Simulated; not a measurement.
# B6Ir2, LDA: a self-consistent calculation at fixed positions

Program: an electronic-structure code (development build), plane waves with its own PAW datasets. The cell is a known structure type with other elements put in, at an estimated volume. It was generated, and needn't be a real material.

## Input

Lengths are in Å, energies in eV and positions fractional. Keys for the starting density, mixing and convergence are left out.

```yaml
crystal:
  lattice:
    - [3.542782, 0.0, 0.0]
    - [-1.771391, 3.068142, 0.0]
    - [0.0, 0.0, 5.391933]
  atoms:
    - { symbol: B, position: [0.818, 0.182, 0.083] }
    - { symbol: B, position: [0.636, 0.818, 0.583] }
    - { symbol: B, position: [0.818, 0.636, 0.083] }
    - { symbol: B, position: [0.182, 0.818, 0.583] }
    - { symbol: B, position: [0.364, 0.182, 0.083] }
    - { symbol: B, position: [0.182, 0.364, 0.583] }
    - { symbol: Ir, position: [0.3333, 0.6667, 0.25] }
    - { symbol: Ir, position: [0.6666, 0.3333, 0.75] }
kpoints:
  mp_grid: { grid: [6, 6, 4], shift: [0.0, 0.0, 0.0] }
magnetization:
  spin_polarized: false
scf:
  occupations: { method: gaussian, width: 0.0154 }
  lower_state_search: "off"
hamiltonian:
  pseudopotentials: { kind: paw }
  xc: lda
basis:
  ecutwfc: 420
```

## Result

- Free energy: -24218.0586 eV per cell, -3027.2573 eV per atom (its zero depends on the PAW datasets)
- Energy extrapolated to zero smearing: -24218.0580 eV per cell
- Valence electrons: 52
- k-points at the start of the run: 47
- Spin: not polarised

Electrons near each atom are the smooth valence density's integral over a sphere (radii in Å: B 1.15, Ir 1.40). The spheres may overlap, only waves up to 11 Å⁻¹ are summed, and the values aren't ionic charges.

| Atom | Electrons |
|---|---|
| B 1 | 4.28 |
| B 2 | 4.28 |
| B 3 | 4.28 |
| B 4 | 4.28 |
| B 5 | 4.28 |
| B 6 | 4.28 |
| Ir 7 | 17.73 |
| Ir 8 | 17.73 |

Long-wave Fourier components of the smooth valence density, as its integral over the cell times exp(-iG·r), in electrons:

| h k l | d, Å | Re | Im |
|---|---|---|---|
| 0 1 0 | 3.068 | -9.73 | 0.00 |
| 1 0 0 | 3.068 | -9.73 | 0.00 |
| 1 -1 0 | 3.068 | -9.73 | 0.00 |
| 0 0 2 | 2.696 | -14.1 | -6.30 |
| 0 1 1 | 2.667 | 13.9 | -2.25 |
| 0 1 -1 | 2.667 | -13.9 | -2.25 |
| 1 0 1 | 2.667 | -13.9 | 2.24 |
| 1 0 -1 | 2.667 | 13.9 | 2.25 |
| 1 -1 1 | 2.667 | 13.9 | -2.24 |
| 1 -1 -1 | 2.667 | -13.9 | -2.25 |
| 0 1 2 | 2.025 | 5.88 | -0.07 |
| 0 1 -2 | 2.025 | 5.88 | 0.07 |
| 1 0 2 | 2.025 | 5.88 | -0.06 |
| 1 0 -2 | 2.025 | 5.88 | 0.07 |

This state isn't known to be the ground state.
